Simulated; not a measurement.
# MnS, PBE +U: a self-consistent calculation at fixed positions

Program: an electronic-structure code (development build), plane waves with its own PAW datasets. The cell is a known structure type with other elements put in, at an estimated volume. It was generated, and needn't be a real material.

## Input

Lengths are in Å, energies in eV and positions fractional. Keys for the starting density, mixing and convergence are left out.

```yaml
crystal:
  lattice:
    - [0.0, 2.61943553, 2.61943553]
    - [2.61943553, 0.0, 2.61943553]
    - [2.61943553, 2.61943553, 0.0]
  atoms:
    - { symbol: Mn, position: [0.0, 0.0, 0.0], spin: 5.0 }
    - { symbol: S, position: [0.5, 0.5, 0.5] }
kpoints:
  mp_grid: { grid: [6, 6, 6], shift: [0.0, 0.0, 0.0] }
magnetization:
  spin_polarized: true
scf:
  occupations: { method: fermi_dirac, width: 0.0537 }
hamiltonian:
  pseudopotentials: { kind: paw }
  xc: pbe
  hubbard:
    projectors: all-electron-ortho-atomic
    sites: [{ species: Mn, l: d, u_eff: 4.09 }]
basis:
  ecutwfc: 420
```

## Result

- Free energy: -4801.0932 eV per cell, -2400.5466 eV per atom (its zero depends on the PAW datasets)
- Energy extrapolated to zero smearing: -4801.0932 eV per cell
- Valence electrons: 21
- k-points at the start of the run: 16
- Spin: collinear
- Total spin moment of the cell: about 5.0 μB

Electrons near each atom are the smooth valence density's integral over a sphere (radii in Å: Mn 1.40, S 1.32). The spheres may overlap, only waves up to 11 Å⁻¹ are summed, and the values aren't ionic charges. The spin moments are the program's own, from other spheres that don't overlap.

| Atom | Electrons | Spin moment, μB |
|---|---|---|
| Mn 1 | 13.86 | 4.52 |
| S 2 | 5.46 | 0.11 |

Eigenvalues of the Hubbard occupation matrices (spin up; spin down):

- Mn 1 3d: 0.99 0.99 1.00 1.00 1.00; 0.02 0.02 0.02 0.10 0.10

Long-wave Fourier components of the smooth valence density, as its integral over the cell times exp(-iG·r), in electrons:

| h k l | d, Å | Re | Im |
|---|---|---|---|
| 0 0 1 | 3.025 | 7.60 | 0.00 |
| 0 1 0 | 3.025 | 7.60 | 0.00 |
| 1 0 0 | 3.025 | 7.60 | 0.00 |
| 1 1 1 | 3.025 | 7.60 | 0.00 |
| 0 1 1 | 2.619 | 11.5 | 0.00 |
| 1 0 1 | 2.619 | 11.5 | 0.00 |
| 1 1 0 | 2.619 | 11.5 | 0.00 |
| 0 1 -1 | 1.852 | 7.50 | 0.00 |
| 1 0 -1 | 1.852 | 7.50 | 0.00 |
| 1 1 2 | 1.852 | 7.50 | 0.00 |
| 1 2 1 | 1.852 | 7.50 | 0.00 |
| 1 -1 0 | 1.852 | 7.50 | 0.00 |
| 2 1 1 | 1.852 | 7.50 | 0.00 |
| 0 1 2 | 1.580 | 5.70 | 0.00 |

This state isn't known to be the ground state.
